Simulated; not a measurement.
# Cu2S4SnFe, PBE with spin-orbit coupling: a self-consistent calculation at fixed positions

Program: an electronic-structure code (development build), plane waves with its own PAW datasets. The cell is strained, with displaced atoms. It was generated, and needn't be a real material.

## Input

Lengths are in Å, energies in eV and positions fractional. Keys for the starting density, mixing and convergence are left out.

```yaml
crystal:
  lattice:
    - [5.332438, -0.03022, 0.005128]
    - [-0.03022, 5.38552, 0.028287]
    - [0.005128, 0.028287, 5.265916]
  atoms:
    - { symbol: Cu, position: [0.00136, 0.508304, 0.50389], spin: 1, spin_axis: [0.00097, 0.00537, 0.99999] }
    - { symbol: Cu, position: [0.489492, 0.999369, 0.510794], spin: -1, spin_axis: [0.00097, 0.00537, 0.99999] }
    - { symbol: S, position: [0.313037, 0.283163, 0.213173] }
    - { symbol: S, position: [0.224113, 0.725056, 0.732224] }
    - { symbol: S, position: [0.729823, 0.768727, 0.256925] }
    - { symbol: S, position: [0.729551, 0.284339, 0.75584] }
    - { symbol: Sn, position: [0.995681, 0.021994, 0.012106] }
    - { symbol: Fe, position: [0.464279, 0.557055, 0.018647], spin: 4, spin_axis: [0.00097, 0.00537, 0.99999] }
kpoints:
  mp_grid: { grid: [4, 4, 4], shift: [0.0, 0.0, 0.5] }
magnetization:
  noncollinear: true
  spin_orbit: true
scf:
  occupations: { method: cold, width: 0.0392 }
hamiltonian:
  pseudopotentials: { kind: paw_fr }
  xc: pbe
basis:
  ecutwfc: 420
```

## Result

- Free energy: -27367.5506 eV per cell, -3420.9438 eV per atom (its zero depends on the PAW datasets)
- Energy extrapolated to zero smearing: -27367.5507 eV per cell
- Valence electrons: 92
- k-points at the start of the run: 64
- Spin: spinor wavefunctions
- Total spin moment of the cell: about (-0.2, 3.6, 0.0) μB

Electrons near each atom are the smooth valence density's integral over a sphere (radii in Å: Cu 1.40, S 1.32, Sn 1.40, Fe 1.40). The spheres may overlap, only waves up to 11 Å⁻¹ are summed, and the values aren't ionic charges. The spin moments are the program's own, under a smooth weight round each atom that overlaps its neighbours', so an atom can show some of a neighbour's spin and they needn't add up to the total.

| Atom | Electrons | Spin moment (x, y, z), μB |
|---|---|---|
| Cu 1 | 18.83 | -0.01, 0.10, 0.00 |
| Cu 2 | 18.68 | -0.01, 0.11, 0.00 |
| S 3 | 5.73 | -0.01, 0.21, 0.00 |
| S 4 | 5.69 | -0.01, 0.12, 0.00 |
| S 5 | 5.59 | -0.01, 0.11, 0.00 |
| S 6 | 5.42 | -0.01, 0.09, 0.00 |
| Sn 7 | 12.46 | 0.00, 0.02, 0.00 |
| Fe 8 | 16.18 | -0.17, 2.59, 0.00 |

Long-wave Fourier components of the smooth valence density, as the integral over the cell of the density times exp(-iG·r), in electrons:

| h k l | d, Å | Re | Im |
|---|---|---|---|
| 0 1 0 | 5.385 | -4.13 | 4.47 |
| 1 0 0 | 5.332 | -4.64 | -3.78 |
| 0 0 1 | 5.266 | -8.64 | -0.78 |
| 1 -1 0 | 3.811 | -11.7 | 5.89 |
| 0 1 1 | 3.785 | -2.03 | 1.07 |
| 1 1 0 | 3.768 | -9.21 | -0.04 |
| 1 0 1 | 3.751 | -3.18 | 0.21 |
| 0 1 -1 | 3.745 | -3.11 | 0.37 |
| 1 0 -1 | 3.743 | -3.30 | -3.74 |
| 1 -1 -1 | 3.096 | 45.9 | 22.9 |
| 1 -1 1 | 3.078 | 49.8 | -4.73 |
| 1 1 1 | 3.077 | 49.0 | 4.89 |
| 1 1 -1 | 3.051 | 47.4 | -8.83 |
| 0 2 0 | 2.692 | 34.8 | -8.75 |

This state isn't known to be the ground state.
